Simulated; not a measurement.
# Pd3Cm, a composed functional: a self-consistent calculation at fixed positions

Program: an electronic-structure code (development build), plane waves with its own PAW datasets. The cell is a known structure type with other elements put in, then strained and with its atoms displaced. It was generated, and needn't be a real material.

## Input

Lengths are in Å, energies in eV and positions fractional. Keys for the starting density, mixing and convergence are left out.

```yaml
crystal:
  lattice:
    - [4.165306, -0.008006, 0.009209]
    - [-0.008006, 4.143624, -0.002285]
    - [0.009209, -0.002285, 4.17846]
  atoms:
    - { symbol: Pd, position: [0.973938, 0.42016, 0.461049] }
    - { symbol: Pd, position: [0.459678, 0.936851, 0.587524] }
    - { symbol: Pd, position: [0.45404, 0.430093, 0.014946] }
    - { symbol: Cm, position: [0.927021, 0.032177, 0.933503] }
kpoints:
  mp_grid: { grid: [4, 4, 4], shift: [0.5, 0.5, 0.0] }
magnetization:
  spin_polarized: false
scf:
  occupations: { method: fermi_dirac, width: 0.0477 }
  lower_state_search: "off"
hamiltonian:
  pseudopotentials: { kind: paw }
  xc: { exchange: { pbe: 0.57, rpw86: 0.43 }, correlation: pbe }
basis:
  ecutwfc: 420
```

## Result

- Free energy: -37213.7538 eV per cell, -9303.4385 eV per atom (its zero depends on the PAW datasets)
- Energy extrapolated to zero smearing: -37213.6517 eV per cell
- Valence electrons: 72
- k-points at the start of the run: 32
- Spin: not polarised

Electrons near each atom are the smooth valence density's integral over a sphere (radii in Å: Pd 1.40, Cm 1.40). The spheres may overlap, only waves up to 11 Å⁻¹ are summed, and the values aren't ionic charges.

| Atom | Electrons |
|---|---|
| Pd 1 | 17.38 |
| Pd 2 | 17.44 |
| Pd 3 | 17.39 |
| Cm 4 | 15.89 |

Long-wave Fourier components of the smooth valence density, as its integral over the cell times exp(-iG·r), in electrons:

| h k l | d, Å | Re | Im |
|---|---|---|---|
| 0 0 1 | 4.178 | -0.24 | 7.81 |
| 1 0 0 | 4.165 | -2.10 | 0.29 |
| 0 1 0 | 4.144 | 0.10 | -9.96 |
| 1 0 1 | 2.957 | -4.82 | -2.91 |
| 0 1 -1 | 2.944 | 2.23 | -17.7 |
| 1 0 -1 | 2.943 | -4.72 | 5.28 |
| 1 -1 0 | 2.943 | -3.39 | 9.53 |
| 0 1 1 | 2.941 | -4.48 | 7.69 |
| 1 1 0 | 2.932 | -0.47 | -4.01 |
| 1 -1 1 | 2.411 | 29.3 | -2.79 |
| 1 1 1 | 2.403 | 28.4 | 18.5 |
| 1 -1 -1 | 2.402 | 32.9 | -0.25 |
| 1 1 -1 | 2.397 | 25.5 | 18.3 |
| 0 0 2 | 2.089 | 22.1 | -0.46 |

This state isn't known to be the ground state.
